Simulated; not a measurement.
# Cl6HfTe4, PBE: a self-consistent calculation at fixed positions

Program: an electronic-structure code (development build), plane waves with its own PAW datasets. The cell is strained, with displaced atoms. It was generated, and needn't be a real material.

## Input

Lengths are in Å, energies in eV and positions fractional. Keys for the starting density, mixing and convergence are left out.

```yaml
crystal:
  lattice:
    - [6.749124, 0.06237, -0.001397]
    - [0.686565, 6.780503, -0.004228]
    - [1.954301, 2.016176, 7.333685]
  atoms:
    - { symbol: Cl, position: [0.143597, 0.657927, 0.083314] }
    - { symbol: Cl, position: [0.876961, 0.355348, 0.877732] }
    - { symbol: Hf, position: [0.000822, 0.994776, 0.015712] }
    - { symbol: Cl, position: [0.208658, 0.010052, 0.711561] }
    - { symbol: Cl, position: [0.798802, 0.972756, 0.300047] }
    - { symbol: Cl, position: [0.298277, 0.112752, 0.084249] }
    - { symbol: Cl, position: [0.716601, 0.861295, 0.903428] }
    - { symbol: Te, position: [0.486998, 0.42526, 0.283483] }
    - { symbol: Te, position: [0.513989, 0.562336, 0.709163] }
    - { symbol: Te, position: [0.24363, 0.681965, 0.456676] }
    - { symbol: Te, position: [0.71135, 0.315814, 0.561778] }
kpoints:
  mp_grid: { grid: [3, 3, 3], shift: [0.0, 0.5, 0.0] }
magnetization:
  spin_polarized: false
scf:
  occupations: { method: fermi_dirac }
  lower_state_search: "off"
hamiltonian:
  pseudopotentials: { kind: paw }
  xc: pbe
basis:
  ecutwfc: 420
```

## Result

- Free energy: -50127.2860 eV per cell, -4557.0260 eV per atom (its zero depends on the PAW datasets)
- Energy extrapolated to zero smearing: -50127.2793 eV per cell
- Valence electrons: 132
- k-points at the start of the run: 14
- Spin: not polarised

Electrons near each atom are the smooth valence density's integral over a sphere (radii in Å: Cl 1.28, Hf 1.40, Te 1.40). The spheres may overlap, only waves up to 11 Å⁻¹ are summed, and the values aren't ionic charges.

| Atom | Electrons |
|---|---|
| Cl 1 | 6.27 |
| Cl 2 | 6.21 |
| Hf 3 | 24.05 |
| Cl 4 | 6.26 |
| Cl 5 | 6.31 |
| Cl 6 | 6.22 |
| Cl 7 | 6.18 |
| Te 8 | 13.96 |
| Te 9 | 14.11 |
| Te 10 | 13.94 |
| Te 11 | 14.13 |

Long-wave Fourier components of the smooth valence density, as its integral over the cell times exp(-iG·r), in electrons:

| h k l | d, Å | Re | Im |
|---|---|---|---|
| 0 0 1 | 7.335 | 7.21 | 0.88 |
| 0 1 0 | 6.537 | 0.33 | 1.37 |
| 1 0 0 | 6.527 | 1.20 | -0.95 |
| 0 1 1 | 5.675 | 36.5 | -2.33 |
| 1 0 1 | 5.554 | 22.6 | -3.09 |
| 1 1 1 | 4.829 | 15.5 | -3.64 |
| 1 1 0 | 4.721 | 60.9 | 4.23 |
| 1 -1 0 | 4.523 | 22.2 | -5.38 |
| 1 0 -1 | 4.398 | 40.9 | 1.51 |
| 0 1 -1 | 4.347 | 34.1 | 4.77 |
| 1 -1 -1 | 3.888 | 29.0 | 3.81 |
| 1 -1 1 | 3.814 | 27.9 | -2.39 |
| 0 0 2 | 3.668 | 15.2 | -5.22 |
| 0 1 2 | 3.631 | 15.7 | 1.49 |

This state isn't known to be the ground state.
